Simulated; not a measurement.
# Pd4Zn2Te4, PBE with spin-orbit coupling: a self-consistent calculation at fixed positions

Program: an electronic-structure code (development build), plane waves with its own PAW datasets. The cell is a known structure type with other elements put in, then strained and with its atoms displaced. It was generated, and needn't be a real material.

## Input

Lengths are in Å, energies in eV and positions fractional. Keys for the starting density, mixing and convergence are left out.

```yaml
crystal:
  lattice:
    - [1.931245, 3.253737, 0.003221]
    - [-1.870754, 3.218813, -0.032595]
    - [0.143686, -0.068038, 15.574264]
  atoms:
    - { symbol: Pd, position: [0.98889, 0.991355, 0.165251] }
    - { symbol: Pd, position: [0.011766, 0.995592, 0.665308] }
    - { symbol: Pd, position: [0.001579, 0.999523, 0.342554] }
    - { symbol: Pd, position: [0.017577, 0.996451, 0.834039] }
    - { symbol: Zn, position: [0.331843, 0.331235, 0.251755] }
    - { symbol: Zn, position: [0.66709, 0.635925, 0.746072] }
    - { symbol: Te, position: [0.291206, 0.343513, 0.592405] }
    - { symbol: Te, position: [0.662003, 0.672274, 0.09211] }
    - { symbol: Te, position: [0.340796, 0.338105, 0.909356] }
    - { symbol: Te, position: [0.64629, 0.691579, 0.41037] }
kpoints:
  mp_grid: { grid: [5, 6, 2], shift: [0.5, 0.5, 0.0] }
magnetization:
  noncollinear: true
  spin_orbit: true
scf:
  occupations: { method: fermi_dirac }
hamiltonian:
  pseudopotentials: { kind: paw_fr }
  xc: pbe
basis:
  ecutwfc: 420
```

## Result

- Free energy: -62467.6834 eV per cell, -6246.7683 eV per atom (its zero depends on the PAW datasets)
- Energy extrapolated to zero smearing: -62467.5967 eV per cell
- Valence electrons: 160
- k-points at the start of the run: 30
- Spin: spinor wavefunctions, with every site's spin moment under 0.01 μB

Electrons near each atom are the smooth valence density's integral over a sphere (radii in Å: Pd 1.40, Zn 1.40, Te 1.40). The spheres may overlap, only waves up to 11 Å⁻¹ are summed, and the values aren't ionic charges.

| Atom | Electrons |
|---|---|
| Pd 1 | 17.83 |
| Pd 2 | 17.93 |
| Pd 3 | 17.88 |
| Pd 4 | 17.81 |
| Zn 5 | 11.49 |
| Zn 6 | 11.60 |
| Te 7 | 14.38 |
| Te 8 | 14.33 |
| Te 9 | 14.28 |
| Te 10 | 14.39 |

Long-wave Fourier components of the smooth valence density, as its integral over the cell times exp(-iG·r), in electrons:

| h k l | d, Å | Re | Im |
|---|---|---|---|
| 0 0 1 | 15.572 | -1.26 | 0.61 |
| 0 0 2 | 7.786 | -29.7 | 0.03 |
| 0 0 3 | 5.191 | 0.71 | -2.50 |
| 0 0 4 | 3.893 | -41.8 | 2.84 |
| 1 0 0 | 3.304 | 21.6 | -3.24 |
| 0 1 0 | 3.251 | 20.3 | 1.63 |
| 1 0 1 | 3.240 | 3.98 | 3.58 |
| 1 1 0 | 3.236 | 20.6 | -1.66 |
| 1 0 -1 | 3.225 | -8.14 | -0.43 |
| 0 1 -1 | 3.196 | -5.71 | 1.99 |
| 1 1 -1 | 3.174 | 1.19 | 0.31 |
| 0 1 1 | 3.169 | 3.55 | -2.96 |
| 1 1 1 | 3.162 | 1.97 | 3.61 |
| 0 0 5 | 3.114 | 1.36 | 0.72 |

This state isn't known to be the ground state.
